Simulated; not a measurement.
# O2H2Tm, PBE +U: a self-consistent calculation at fixed positions

Program: an electronic-structure code (development build), plane waves with its own PAW datasets. The cell is disordered. It was generated, and needn't be a real material.

## Input

Lengths are in Å, energies in eV and positions fractional. Keys for the starting density, mixing and convergence are left out.

```yaml
crystal:
  lattice:
    - [3.180847, 0.167616, 0.108331]
    - [-0.654047, 4.071124, 0.374276]
    - [-0.220261, -0.556829, 4.109618]
  atoms:
    - { symbol: O, position: [0.858692, 0.80313, 0.771304] }
    - { symbol: O, position: [0.742141, 0.962391, 0.274885] }
    - { symbol: H, position: [0.437754, 0.842886, 0.933041] }
    - { symbol: H, position: [0.825654, 0.606852, 0.322297] }
    - { symbol: Tm, position: [0.302501, 0.325111, 0.633392] }
kpoints:
  mp_grid: { grid: [6, 5, 4], shift: [0.5, 0.5, 0.0] }
magnetization:
  spin_polarized: true
scf:
  occupations: { method: fermi_dirac }
hamiltonian:
  pseudopotentials: { kind: paw }
  xc: pbe
  hubbard:
    projectors: all-electron-ortho-atomic
    sites: [{ species: Tm, l: f, u_eff: 4.25 }]
basis:
  ecutwfc: 420
```

## Result

- Free energy: -14074.1697 eV per cell, -2814.8339 eV per atom (its zero depends on the PAW datasets)
- Energy extrapolated to zero smearing: -14074.1234 eV per cell
- Valence electrons: 37
- k-points at the start of the run: 60
- Spin: collinear
- Total spin moment of the cell: about 1.6 μB

Electrons near each atom are the smooth valence density's integral over a sphere (radii in Å: O 0.95, H 0.66, Tm 1.40). The spheres may overlap, only waves up to 11 Å⁻¹ are summed, and the values aren't ionic charges. The spin moments are the program's own, from other spheres that don't overlap.

| Atom | Electrons | Spin moment, μB |
|---|---|---|
| O 1 | 5.48 | 0.12 |
| O 2 | 5.42 | 0.11 |
| H 3 | 0.47 | -0.01 |
| H 4 | 0.53 | 0.00 |
| Tm 5 | 20.80 | 1.27 |

Eigenvalues of the Hubbard occupation matrices (spin up; spin down):

- Tm 5 4f: 0.99 1.00 1.00 1.00 1.00 1.00 1.00; 0.00 0.74 0.99 0.99 0.99 1.00 1.00

Long-wave Fourier components of the smooth valence density, as its integral over the cell times exp(-iG·r), in electrons:

| h k l | d, Å | Re | Im |
|---|---|---|---|
| 0 0 1 | 4.149 | -12.1 | 13.2 |
| 0 1 0 | 4.115 | -1.75 | -9.10 |
| 1 0 0 | 3.169 | -2.78 | -6.85 |
| 0 1 -1 | 2.977 | -2.61 | 17.7 |
| 0 1 1 | 2.869 | 12.0 | 2.37 |
| 1 -1 0 | 2.647 | 18.7 | 4.31 |
| 1 0 -1 | 2.555 | -8.36 | 9.67 |
| 1 0 1 | 2.482 | 14.1 | 7.15 |
| 1 1 0 | 2.393 | -12.9 | 15.7 |
| 1 -1 -1 | 2.233 | -11.1 | -13.5 |
| 1 -1 1 | 2.230 | -5.94 | 10.4 |
| 1 1 -1 | 2.114 | 12.1 | 0.65 |
| 0 0 2 | 2.074 | -7.32 | -9.75 |
| 0 2 0 | 2.058 | -6.65 | 12.9 |

This state isn't known to be the ground state. An open f shell has many self-consistent states, and a run often ends in a higher one.
